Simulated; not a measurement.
# CaMg2As2, HSE06: a self-consistent calculation at fixed positions

Program: an electronic-structure code (development build), plane waves with its own PAW datasets. The cell matches entry 7221199 of the Crystallography Open Database, at 1.024 times its volume per atom.

## Input

Lengths are in Å, energies in eV and positions fractional. Keys for the starting density, mixing and convergence are left out.

```yaml
crystal:
  lattice:
    - [2.187119, 3.788202, 0.0]
    - [-2.187119, 3.788202, 0.0]
    - [0.0, 0.0, 7.18625]
  atoms:
    - { symbol: Ca, position: [0.0, 0.0, 0.0] }
    - { symbol: Mg, position: [0.3333, 0.3334, 0.6342] }
    - { symbol: Mg, position: [0.6667, 0.6666, 0.3658] }
    - { symbol: As, position: [0.3333, 0.3334, 0.2507] }
    - { symbol: As, position: [0.6667, 0.6666, 0.7493] }
kpoints:
  mp_grid: { grid: [3, 3, 2], shift: [0, 0, 0] }
magnetization:
  spin_polarized: false
scf:
  occupations: { method: fermi_dirac }
hamiltonian:
  pseudopotentials: { kind: paw }
  xc: hse06
basis:
  ecutwfc: 420
```

## Result

The hybrid ran on the mesh above. Its free energy and density were then corrected to a 5×5×3 mesh, by adding the change that a PBE run showed between the two meshes.

- Free energy: -15385.6217 eV per cell, -3077.1243 eV per atom (its zero depends on the PAW datasets)
- Valence electrons: 60
- k-points at the start of the run: 8
- Spin: not polarised

Electrons near each atom are the smooth valence density's integral over a sphere (radii in Å: Ca 1.40, Mg 1.40, As 1.40). The spheres may overlap, only waves up to 11 Å⁻¹ are summed, and the values aren't ionic charges.

| Atom | Electrons |
|---|---|
| Ca 1 | 8.35 |
| Mg 2 | 8.98 |
| Mg 3 | 8.98 |
| As 4 | 14.22 |
| As 5 | 14.22 |

Long-wave Fourier components of the smooth valence density, as its integral over the cell times exp(-iG·r), in electrons:

| h k l | d, Å | Re | Im |
|---|---|---|---|
| 0 0 1 | 7.186 | -3.62 | 0.00 |
| 1 0 0 | 3.788 | -12.8 | 0.00 |
| 1 1 0 | 3.788 | -12.8 | 0.00 |
| 0 1 0 | 3.788 | -12.8 | 0.00 |
| 0 0 2 | 3.593 | -18.0 | 0.00 |
| 1 0 1 | 3.351 | 1.77 | 0.00 |
| 1 0 -1 | 3.351 | 20.3 | 0.00 |
| 1 1 1 | 3.351 | 20.3 | 0.00 |
| 1 1 -1 | 3.351 | 1.77 | 0.00 |
| 0 1 1 | 3.351 | 1.79 | 0.00 |
| 0 1 -1 | 3.351 | 20.3 | 0.00 |
| 1 0 2 | 2.607 | 3.50 | 0.00 |
| 1 0 -2 | 2.607 | 26.0 | 0.00 |
| 1 1 2 | 2.607 | 26.0 | 0.00 |

This state isn't known to be the ground state.
